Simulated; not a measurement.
# Ca2Au4, PBEsol: a self-consistent calculation at fixed positions

Program: an electronic-structure code (development build), plane waves with its own PAW datasets. The cell matches entry 1510368 of the Crystallography Open Database, at 0.987 times its volume per atom.

## Input

Lengths are in Å, energies in eV and positions fractional. Keys for the starting density, mixing and convergence are left out.

```yaml
crystal:
  lattice:
    - [-2.290012, 3.527117, 4.01001]
    - [4.580024, 0.0, 0.0]
    - [2.290012, 3.527117, -4.01001]
  atoms:
    - { symbol: Ca, position: [0.8, 0.55, 0.7] }
    - { symbol: Ca, position: [0.2, 0.45, 0.3] }
    - { symbol: Au, position: [0.22, 0.17, 0.88] }
    - { symbol: Au, position: [0.62, 0.17, 0.28] }
    - { symbol: Au, position: [0.78, 0.83, 0.12] }
    - { symbol: Au, position: [0.38, 0.83, 0.72] }
kpoints:
  mp_grid: { grid: [4, 5, 4], shift: [0.5, 0.0, 0.5] }
magnetization:
  spin_polarized: false
scf:
  occupations: { method: fermi_dirac }
  lower_state_search: "off"
hamiltonian:
  pseudopotentials: { kind: paw }
  xc: pbesol
basis:
  ecutwfc: 420
```

## Result

- Free energy: -55619.7998 eV per cell, -9269.9666 eV per atom (its zero depends on the PAW datasets)
- Energy extrapolated to zero smearing: -55619.7651 eV per cell
- Valence electrons: 96
- k-points at the start of the run: 26
- Spin: not polarised

Electrons near each atom are the smooth valence density's integral over a sphere (radii in Å: Ca 1.40, Au 1.40). The spheres may overlap, only waves up to 11 Å⁻¹ are summed, and the values aren't ionic charges.

| Atom | Electrons |
|---|---|
| Ca 1 | 8.44 |
| Ca 2 | 8.44 |
| Au 3 | 17.96 |
| Au 4 | 17.96 |
| Au 5 | 17.96 |
| Au 6 | 17.96 |

Long-wave Fourier components of the smooth valence density, as its integral over the cell times exp(-iG·r), in electrons:

| h k l | d, Å | Re | Im |
|---|---|---|---|
| 0 0 1 | 5.297 | 12.6 | 0.00 |
| 1 0 0 | 5.297 | -12.6 | 0.00 |
| 1 0 -1 | 4.010 | -19.6 | 0.00 |
| 0 1 0 | 3.977 | 14.6 | 0.00 |
| 1 -1 -1 | 3.977 | 14.6 | 0.00 |
| 1 0 1 | 3.527 | 30.4 | 0.00 |
| 0 1 -1 | 2.774 | 17.4 | 0.00 |
| 1 1 0 | 2.774 | -17.4 | 0.00 |
| 1 -1 -2 | 2.774 | 17.4 | 0.00 |
| 2 -1 -1 | 2.774 | -17.4 | 0.00 |
| 0 0 2 | 2.648 | -26.1 | 0.00 |
| 2 0 0 | 2.648 | -26.1 | 0.00 |
| 0 1 2 | 2.639 | 25.5 | 0.00 |
| 1 1 1 | 2.639 | 25.5 | 0.00 |

This state isn't known to be the ground state.
